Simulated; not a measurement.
# Tm2Te2, r2SCAN +U: a self-consistent calculation at fixed positions

Program: an electronic-structure code (development build), plane waves with its own PAW datasets. The cell is a known structure type with other elements put in, at an estimated volume. It was generated, and needn't be a real material.

## Input

Lengths are in Å, energies in eV and positions fractional. Keys for the starting density, mixing and convergence are left out.

```yaml
crystal:
  lattice:
    - [4.14638034, 0.0, 0.0]
    - [-2.07318968, 3.59087164, 0.0]
    - [-2.07318968, 1.19695721, 6.96817838]
  atoms:
    - { symbol: Tm, position: [0.37, 0.63, 0.11], spin: 2.0 }
    - { symbol: Tm, position: [0.63, 0.37, 0.89], spin: -2.0 }
    - { symbol: Te, position: [0.098, 0.902, 0.294] }
    - { symbol: Te, position: [0.902, 0.098, 0.706] }
kpoints:
  mp_grid: { grid: [5, 5, 3], shift: [0.0, 0.0, 0.0] }
magnetization:
  spin_polarized: true
scf:
  occupations: { method: tetrahedron }
hamiltonian:
  pseudopotentials: { kind: paw }
  xc: r2scan
  hubbard:
    projectors: all-electron-ortho-atomic
    sites: [{ species: Tm, l: f, u_eff: 3.14 }]
basis:
  ecutwfc: 500
```

## Result

- Free energy: -39835.7229 eV per cell, -9958.9307 eV per atom (its zero depends on the PAW datasets)
- Valence electrons: 78
- k-points at the start of the run: 38 (the crystal's symmetry wasn't imposed)
- Spin: collinear
- Total spin moment of the cell: about 0.0 μB

Electrons near each atom are the smooth valence density's integral over a sphere (radii in Å: Tm 1.40, Te 1.40). The spheres may overlap, only waves up to 11 Å⁻¹ are summed, and the values aren't ionic charges. The spin moments are the program's own, from other spheres that don't overlap.

| Atom | Electrons | Spin moment, μB |
|---|---|---|
| Tm 1 | 21.35 | 1.06 |
| Tm 2 | 21.35 | -1.06 |
| Te 3 | 14.44 | -0.01 |
| Te 4 | 14.44 | 0.01 |

Long-wave Fourier components of the smooth valence density, as the integral over the cell of the density times exp(-iG·r), in electrons:

| h k l | d, Å | Re | Im |
|---|---|---|---|
| 0 0 1 | 6.968 | 24.6 | 0.00 |
| 0 1 0 | 3.539 | -5.96 | 0.00 |
| 1 0 0 | 3.539 | -5.96 | 0.00 |
| 1 -1 -1 | 3.539 | -5.96 | 0.00 |
| 0 0 2 | 3.484 | -11.8 | 0.00 |
| 0 1 1 | 3.396 | 4.88 | 0.00 |
| 1 0 -1 | 3.396 | 4.88 | 0.00 |
| 1 -1 0 | 3.396 | 4.88 | 0.00 |
| 0 1 -1 | 2.960 | -45.7 | 0.00 |
| 1 0 1 | 2.960 | -45.7 | 0.00 |
| 1 -1 -2 | 2.960 | -45.7 | 0.00 |
| 0 1 2 | 2.724 | 0.45 | 0.00 |
| 1 0 -2 | 2.724 | 0.45 | 0.00 |
| 1 -1 1 | 2.724 | 0.45 | 0.00 |

This state isn't known to be the ground state. An open f shell has many self-consistent states, and a run often ends in a higher one.
